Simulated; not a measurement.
# Ba2Cr2As4, PBE +U with spin-orbit coupling: a self-consistent calculation at fixed positions

Program: an electronic-structure code (development build), plane waves with its own PAW datasets. The cell is a known structure type with other elements put in, then strained and with its atoms displaced. It was generated, and needn't be a real material.

## Input

Lengths are in Å, energies in eV and positions fractional. Keys for the starting density, mixing and convergence are left out.

```yaml
crystal:
  lattice:
    - [4.011889, -0.023973, -0.079776]
    - [-0.026977, 4.765181, -0.17143]
    - [-0.176811, -0.337643, 9.207454]
  atoms:
    - { symbol: Ba, position: [0.259211, 0.747577, 0.323485] }
    - { symbol: Ba, position: [0.749798, 0.246725, 0.683332] }
    - { symbol: Cr, position: [0.75658, 0.241856, 0.090765], spin: 3, spin_axis: [0.24309, 0.53575, 0.80863] }
    - { symbol: Cr, position: [0.253543, 0.755041, 0.900488], spin: 3, spin_axis: [0.24309, 0.53575, 0.80863] }
    - { symbol: As, position: [0.737263, 0.750132, 0.048692] }
    - { symbol: As, position: [0.275644, 0.235861, 0.941983] }
    - { symbol: As, position: [0.760591, 0.245212, 0.35304] }
    - { symbol: As, position: [0.265905, 0.747905, 0.654203] }
kpoints:
  mp_grid: { grid: [5, 4, 2], shift: [0.5, 0.5, 0.5] }
magnetization:
  noncollinear: true
  spin_orbit: true
scf:
  occupations: { method: fermi_dirac, width: 0.0218 }
hamiltonian:
  pseudopotentials: { kind: paw_fr }
  xc: pbe
  hubbard:
    projectors: all-electron-ortho-atomic
    sites: [{ species: Cr, l: d, u_eff: 1.44 }]
basis:
  ecutwfc: 420
```

## Result

- Free energy: -38089.8677 eV per cell, -4761.2335 eV per atom (its zero depends on the PAW datasets)
- Energy extrapolated to zero smearing: -38089.8629 eV per cell
- Valence electrons: 108
- k-points at the start of the run: 40
- Spin: spinor wavefunctions
- Total spin moment of the cell: about (0.8, 0.2, -4.5) μB

Electrons near each atom are the smooth valence density's integral over a sphere (radii in Å: Ba 1.40, Cr 1.40, As 1.40). The spheres may overlap, only waves up to 11 Å⁻¹ are summed, and the values aren't ionic charges. The spin moments are the program's own, under a smooth weight round each atom that overlaps its neighbours', so an atom can show some of a neighbour's spin and they needn't add up to the total.

| Atom | Electrons | Spin moment (x, y, z), μB |
|---|---|---|
| Ba 1 | 7.50 | 0.00, 0.00, 0.03 |
| Ba 2 | 7.52 | 0.00, 0.00, 0.03 |
| Cr 3 | 13.60 | 0.43, 0.12, -2.54 |
| Cr 4 | 13.73 | 0.40, 0.12, -2.36 |
| As 5 | 14.42 | -0.01, 0.00, 0.07 |
| As 6 | 14.46 | -0.01, 0.00, 0.07 |
| As 7 | 14.16 | -0.03, -0.01, 0.18 |
| As 8 | 14.25 | -0.03, -0.01, 0.17 |

Eigenvalues of the Hubbard occupation matrices (spin and orbital together):

- Cr 3 3d: 0.10 0.13 0.19 0.21 0.39 0.62 0.79 0.82 0.91 0.95
- Cr 4 3d: 0.11 0.16 0.22 0.26 0.41 0.62 0.76 0.80 0.88 0.95

Long-wave Fourier components of the smooth valence density, as its integral over the cell times exp(-iG·r), in electrons:

| h k l | d, Å | Re | Im |
|---|---|---|---|
| 0 0 1 | 9.184 | 24.7 | 1.93 |
| 0 1 0 | 4.755 | 2.35 | 0.06 |
| 0 0 2 | 4.592 | 12.3 | 2.33 |
| 0 1 -1 | 4.354 | 16.0 | 0.13 |
| 0 1 1 | 4.103 | -12.7 | 0.21 |
| 1 0 0 | 4.009 | -3.36 | 0.16 |
| 1 0 -1 | 3.729 | -31.3 | 2.45 |
| 1 0 1 | 3.622 | 26.9 | -1.66 |
| 0 1 -2 | 3.431 | -7.88 | -1.70 |
| 0 1 2 | 3.189 | 9.91 | -0.08 |
| 1 -1 0 | 3.086 | -26.6 | 1.57 |
| 1 0 -2 | 3.081 | -18.1 | 2.18 |
| 0 0 3 | 3.061 | 33.0 | -1.18 |
| 1 1 0 | 3.045 | 26.1 | -1.83 |

This state isn't known to be the ground state.
